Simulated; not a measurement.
# Cu2BrBa, a composed functional: a self-consistent calculation at fixed positions

Program: an electronic-structure code (development build), plane waves with its own PAW datasets. The cell is a known structure type with other elements put in, then strained and with its atoms displaced. It was generated, and needn't be a real material.

## Input

Lengths are in Å, energies in eV and positions fractional. Keys for the starting density, mixing and convergence are left out.

```yaml
crystal:
  lattice:
    - [0.012238, 3.509649, 3.489194]
    - [3.508818, 0.005225, 3.496207]
    - [3.515526, 3.523371, -0.001483]
  atoms:
    - { symbol: Cu, position: [0.298604, 0.196819, 0.258311], spin: 1.0 }
    - { symbol: Cu, position: [0.798459, 0.725033, 0.725232], spin: 1.0 }
    - { symbol: Br, position: [0.522415, 0.529948, 0.47546] }
    - { symbol: Ba, position: [0.040566, 0.043882, 0.907206] }
kpoints:
  mp_grid: { grid: [3, 3, 3], shift: [0, 0, 0] }
magnetization:
  spin_polarized: true
scf:
  occupations: { method: fermi_dirac, width: 0.0522 }
hamiltonian:
  pseudopotentials: { kind: paw }
  xc:
    exchange: pbe
    correlation: pbe
    exx: { coeff: 0.122, omega: 0.257 }
basis:
  ecutwfc: 420
```

## Result

The hybrid ran on the mesh above. Its free energy and density were then corrected to a 5×5×5 mesh, by adding the change that a PBE run showed between the two meshes.

- Free energy: -21984.1962 eV per cell, -5496.0491 eV per atom (its zero depends on the PAW datasets)
- Valence electrons: 55
- k-points at the start of the run: 14
- Spin: collinear, with every site's spin moment under 0.01 μB

Electrons near each atom are the smooth valence density's integral over a sphere (radii in Å: Cu 1.40, Br 1.40, Ba 1.40). The spheres may overlap, only waves up to 11 Å⁻¹ are summed, and the values aren't ionic charges.

| Atom | Electrons |
|---|---|
| Cu 1 | 18.35 |
| Cu 2 | 18.33 |
| Br 3 | 6.07 |
| Ba 4 | 7.53 |

Long-wave Fourier components of the smooth valence density, as its integral over the cell times exp(-iG·r), in electrons:

| h k l | d, Å | Re | Im |
|---|---|---|---|
| 0 0 1 | 4.055 | -3.19 | 2.11 |
| 1 1 1 | 4.053 | 1.60 | 1.01 |
| 0 1 0 | 4.045 | 3.68 | 0.06 |
| 1 0 0 | 4.034 | 0.88 | -0.72 |
| 1 0 1 | 3.514 | -22.2 | 9.23 |
| 0 1 1 | 3.506 | -22.0 | -7.87 |
| 1 1 0 | 3.493 | -23.8 | -1.51 |
| 1 1 2 | 2.489 | 30.0 | 2.40 |
| 0 1 -1 | 2.480 | 28.6 | 2.76 |
| 1 2 1 | 2.477 | 29.5 | 5.08 |
| 1 -1 0 | 2.475 | 26.5 | -13.7 |
| 2 1 1 | 2.474 | 29.1 | -9.15 |
| 1 0 -1 | 2.473 | 27.8 | -11.3 |
| 1 0 2 | 2.122 | 4.63 | -0.17 |

This state isn't known to be the ground state.
